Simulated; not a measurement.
# Co2Li2As2, a composed functional: a self-consistent calculation at fixed positions

Program: an electronic-structure code (development build), plane waves with its own PAW datasets. The cell is a known structure type with other elements put in, at an estimated volume. It was generated, and needn't be a real material.

## Input

Lengths are in Å, energies in eV and positions fractional. Keys for the starting density, mixing and convergence are left out.

```yaml
crystal:
  lattice:
    - [3.80017872, 0.0, 0.0]
    - [0.0, 3.80017872, 0.0]
    - [0.0, 0.0, 6.38965382]
  atoms:
    - { symbol: Co, position: [0.0, 0.0, 0.0], spin: 3.0 }
    - { symbol: Co, position: [0.5, 0.5, 0.0], spin: 3.0 }
    - { symbol: Li, position: [0.5, 0.0, 0.76] }
    - { symbol: Li, position: [0.0, 0.5, 0.24] }
    - { symbol: As, position: [0.5, 0.0, 0.24] }
    - { symbol: As, position: [0.0, 0.5, 0.76] }
kpoints:
  mp_grid: { grid: [5, 5, 3], shift: [0, 0, 0] }
magnetization:
  spin_polarized: true
scf:
  occupations: { method: fermi_dirac, width: 0.1051 }
hamiltonian:
  pseudopotentials: { kind: paw }
  xc:
    exchange: pbe
    correlation: pbe
    exx: { coeff: 0.148, omega: 0.25 }
basis:
  ecutwfc: 420
```

## Result

- Free energy: -20374.4900 eV per cell, -3395.7483 eV per atom (its zero depends on the PAW datasets)
- Energy extrapolated to zero smearing: -20374.4503 eV per cell
- Valence electrons: 70
- k-points at the start of the run: 12
- Spin: collinear
- Total spin moment of the cell: about 3.1 μB

Electrons near each atom are the smooth valence density's integral over a sphere (radii in Å: Co 1.39, Li 1.40, As 1.40). The spheres may overlap, only waves up to 11 Å⁻¹ are summed, and the values aren't ionic charges. The spin moments are the program's own, from other spheres that don't overlap.

| Atom | Electrons | Spin moment, μB |
|---|---|---|
| Co 1 | 16.90 | 1.62 |
| Co 2 | 16.90 | 1.62 |
| Li 3 | 3.09 | -0.01 |
| Li 4 | 3.09 | -0.01 |
| As 5 | 14.18 | -0.04 |
| As 6 | 14.18 | -0.04 |

Long-wave Fourier components of the smooth valence density, as its integral over the cell times exp(-iG·r), in electrons:

| h k l | d, Å | Re | Im |
|---|---|---|---|
| 0 0 1 | 6.390 | 33.6 | 0.00 |
| 0 1 1 | 3.266 | 0.00 | -17.3 |
| 0 1 -1 | 3.266 | 0.00 | 17.3 |
| 1 0 1 | 3.266 | 0.00 | 17.3 |
| 1 0 -1 | 3.266 | 0.00 | -17.3 |
| 0 0 2 | 3.195 | 1.46 | 0.00 |
| 1 1 0 | 2.687 | 1.61 | 0.00 |
| 1 -1 0 | 2.687 | 1.61 | 0.00 |
| 1 1 1 | 2.477 | 21.1 | 0.00 |
| 1 1 -1 | 2.477 | 21.1 | 0.00 |
| 1 -1 1 | 2.477 | 21.1 | 0.00 |
| 1 -1 -1 | 2.477 | 21.1 | 0.00 |
| 0 1 2 | 2.445 | 0.00 | -1.62 |
| 0 1 -2 | 2.445 | 0.00 | 1.62 |

This state isn't known to be the ground state.
